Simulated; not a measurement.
# TeTa2, r2SCAN: a self-consistent calculation at fixed positions

Program: an electronic-structure code (development build), plane waves with its own PAW datasets. The cell is a known structure type with other elements put in, at an estimated volume. It was generated, and needn't be a real material.

## Input

Lengths are in Å, energies in eV and positions fractional. Keys for the starting density, mixing and convergence are left out.

```yaml
crystal:
  lattice:
    - [0.0, 3.548214, 3.548214]
    - [3.548214, 0.0, 3.548214]
    - [3.548214, 3.548214, 0.0]
  atoms:
    - { symbol: Te, position: [0.0, 0.0, 0.0] }
    - { symbol: Ta, position: [0.25, 0.25, 0.25] }
    - { symbol: Ta, position: [0.75, 0.75, 0.75] }
kpoints:
  mp_grid: { grid: [5, 5, 5], shift: [0.0, 0.0, 0.0] }
magnetization:
  spin_polarized: false
scf:
  occupations: { method: fermi_dirac }
  lower_state_search: "off"
hamiltonian:
  pseudopotentials: { kind: paw }
  xc: r2scan
basis:
  ecutwfc: 500
```

## Result

- Free energy: -26878.5559 eV per cell, -8959.5186 eV per atom (its zero depends on the PAW datasets)
- Energy extrapolated to zero smearing: -26878.4867 eV per cell
- Valence electrons: 42
- k-points at the start of the run: 10
- Spin: not polarised

Electrons near each atom are the smooth valence density's integral over a sphere (radii in Å: Te 1.40, Ta 1.40). The spheres may overlap, only waves up to 11 Å⁻¹ are summed, and the values aren't ionic charges.

| Atom | Electrons |
|---|---|
| Te 1 | 14.10 |
| Ta 2 | 10.73 |
| Ta 3 | 10.73 |

Long-wave Fourier components of the smooth valence density, as its integral over the cell times exp(-iG·r), in electrons:

| h k l | d, Å | Re | Im |
|---|---|---|---|
| 0 0 1 | 4.097 | 11.6 | 0.00 |
| 0 1 0 | 4.097 | 11.6 | 0.00 |
| 1 0 0 | 4.097 | 11.6 | 0.00 |
| 1 1 1 | 4.097 | 11.6 | 0.00 |
| 0 1 1 | 3.548 | -4.70 | 0.00 |
| 1 0 1 | 3.548 | -4.70 | 0.00 |
| 1 1 0 | 3.548 | -4.70 | 0.00 |
| 1 2 1 | 2.509 | 18.0 | 0.00 |
| 2 1 1 | 2.509 | 18.0 | 0.00 |
| 0 1 -1 | 2.509 | 18.0 | 0.00 |
| 1 0 -1 | 2.509 | 18.0 | 0.00 |
| 1 1 2 | 2.509 | 18.0 | 0.00 |
| 1 -1 0 | 2.509 | 18.0 | 0.00 |
| 0 1 2 | 2.140 | 6.41 | 0.00 |

This state isn't known to be the ground state.
